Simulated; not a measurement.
# SmBPd3, RPBE: a self-consistent calculation at fixed positions

Program: an electronic-structure code (development build), plane waves with its own PAW datasets. The cell is strained, with displaced atoms. It was generated, and needn't be a real material.

## Input

Lengths are in Å, energies in eV and positions fractional. Keys for the starting density, mixing and convergence are left out.

```yaml
crystal:
  lattice:
    - [4.184062, 0.037473, -0.161493]
    - [0.037473, 4.110017, 0.154739]
    - [-0.161493, 0.154739, 4.141901]
  atoms:
    - { symbol: Sm, position: [0.017981, 0.016313, 0.048026], spin: 5, spin_axis: [-0.03893, 0.03731, 0.99855] }
    - { symbol: B, position: [0.474579, 0.501193, 0.409687] }
    - { symbol: Pd, position: [0.915846, 0.564857, 0.501819], spin: -1, spin_axis: [-0.03893, 0.03731, 0.99855] }
    - { symbol: Pd, position: [0.491498, 0.026414, 0.523569], spin: 1, spin_axis: [-0.03893, 0.03731, 0.99855] }
    - { symbol: Pd, position: [0.470536, 0.519172, 0.988058], spin: -1, spin_axis: [-0.03893, 0.03731, 0.99855] }
kpoints:
  mp_grid: { grid: [4, 5, 5], shift: [0.5, 0.5, 0.5] }
magnetization:
  noncollinear: true
  spin_orbit: false
scf:
  occupations: { method: fermi_dirac, width: 0.056 }
hamiltonian:
  pseudopotentials: { kind: paw }
  xc: rpbe
basis:
  ecutwfc: 420
```

## Result

- Free energy: -29353.5569 eV per cell, -5870.7114 eV per atom (its zero depends on the PAW datasets)
- Energy extrapolated to zero smearing: -29353.5068 eV per cell
- Valence electrons: 73
- k-points at the start of the run: 50
- Spin: spinor wavefunctions
- Total spin moment of the cell: about (-0.2, 0.2, 5.7) μB

Electrons near each atom are the smooth valence density's integral over a sphere (radii in Å: Sm 1.40, B 1.15, Pd 1.40). The spheres may overlap, only waves up to 11 Å⁻¹ are summed, and the values aren't ionic charges. The spin moments are the program's own, under a smooth weight round each atom that overlaps its neighbours', so an atom can show some of a neighbour's spin and they needn't add up to the total.

| Atom | Electrons | Spin moment (x, y, z), μB |
|---|---|---|
| Sm 1 | 14.02 | -0.20, 0.19, 5.19 |
| B 2 | 4.01 | 0.00, 0.00, 0.02 |
| Pd 3 | 17.80 | 0.00, 0.00, 0.01 |
| Pd 4 | 17.76 | 0.00, 0.00, 0.02 |
| Pd 5 | 17.91 | 0.00, 0.00, 0.03 |

Long-wave Fourier components of the smooth valence density, as its integral over the cell times exp(-iG·r), in electrons:

| h k l | d, Å | Re | Im |
|---|---|---|---|
| 1 0 0 | 4.174 | -6.64 | 2.21 |
| 0 0 1 | 4.124 | -4.97 | -1.16 |
| 0 1 0 | 4.101 | -3.86 | 3.83 |
| 1 0 -1 | 3.056 | -0.26 | -4.02 |
| 0 1 1 | 3.025 | -2.88 | -3.25 |
| 1 1 0 | 2.958 | -1.66 | -0.99 |
| 1 -1 0 | 2.893 | 2.78 | -8.12 |
| 1 0 1 | 2.825 | -0.87 | -11.9 |
| 0 1 -1 | 2.803 | -2.66 | -1.01 |
| 1 -1 -1 | 2.498 | 30.4 | 16.3 |
| 1 1 -1 | 2.405 | 34.1 | 2.51 |
| 1 1 1 | 2.403 | 33.0 | -4.07 |
| 1 -1 1 | 2.256 | 27.4 | 8.44 |
| 2 0 0 | 2.087 | 24.9 | 9.50 |

This state isn't known to be the ground state. An open f shell has many self-consistent states, and a run often ends in a higher one.
